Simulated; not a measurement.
# BeCu, HSE06: a self-consistent calculation at fixed positions

Program: an electronic-structure code (development build), plane waves with its own PAW datasets. The cell is strained, with displaced atoms. It was generated, and needn't be a real material.

## Input

Lengths are in Å, energies in eV and positions fractional. Keys for the starting density, mixing and convergence are left out.

```yaml
crystal:
  lattice:
    - [2.768985, 0.014264, 0.000563]
    - [0.014264, 2.799138, -0.016383]
    - [0.000563, -0.016383, 2.729722]
  atoms:
    - { symbol: Be, position: [0.97896, 0.927851, 0.017325] }
    - { symbol: Cu, position: [0.551943, 0.514244, 0.470369], spin: 1.0 }
kpoints:
  mp_grid: { grid: [4, 4, 4], shift: [0, 0, 0] }
magnetization:
  spin_polarized: true
scf:
  occupations: { method: fermi_dirac, width: 0.0424 }
hamiltonian:
  pseudopotentials: { kind: paw }
  xc: hse06
basis:
  ecutwfc: 420
```

## Result

The hybrid ran on the mesh above. Its free energy and density were then corrected to a 6×6×7 mesh, by adding the change that a PBE run showed between the two meshes.

- Free energy: -6716.9248 eV per cell, -3358.4624 eV per atom (its zero depends on the PAW datasets)
- Valence electrons: 21
- k-points at the start of the run: 36
- Spin: collinear
- Total spin moment of the cell: about 0.1 μB

Electrons near each atom are the smooth valence density's integral over a sphere (radii in Å: Be 1.31, Cu 1.40). The spheres may overlap, only waves up to 11 Å⁻¹ are summed, and the values aren't ionic charges. The spin moments are the program's own, from other spheres that don't overlap.

| Atom | Electrons | Spin moment, μB |
|---|---|---|
| Be 1 | 2.09 | 0.02 |
| Cu 2 | 18.83 | 0.02 |

Long-wave Fourier components of the smooth valence density, as the integral over the cell of the density times exp(-iG·r), in electrons:

| h k l | d, Å | Re | Im |
|---|---|---|---|
| 0 1 0 | 2.799 | -13.7 | 1.52 |
| 1 0 0 | 2.769 | -12.9 | 4.61 |
| 0 0 1 | 2.730 | -13.3 | -2.66 |
| 1 1 0 | 1.979 | 10.3 | -4.54 |
| 0 1 -1 | 1.966 | 10.8 | -3.04 |
| 1 -1 0 | 1.958 | 10.9 | -2.63 |
| 1 0 1 | 1.944 | 11.0 | -1.55 |
| 1 0 -1 | 1.943 | 9.65 | -5.44 |
| 0 1 1 | 1.943 | 11.1 | 1.08 |
| 1 1 -1 | 1.608 | -7.75 | 5.25 |
| 1 -1 1 | 1.598 | -9.31 | 0.49 |
| 1 1 1 | 1.596 | -9.07 | 2.09 |
| 1 -1 -1 | 1.585 | -8.43 | 3.78 |
| 0 2 0 | 1.399 | 7.74 | -1.44 |

This state isn't known to be the ground state. The atoms' spin moments are those before the correction to the finer mesh.
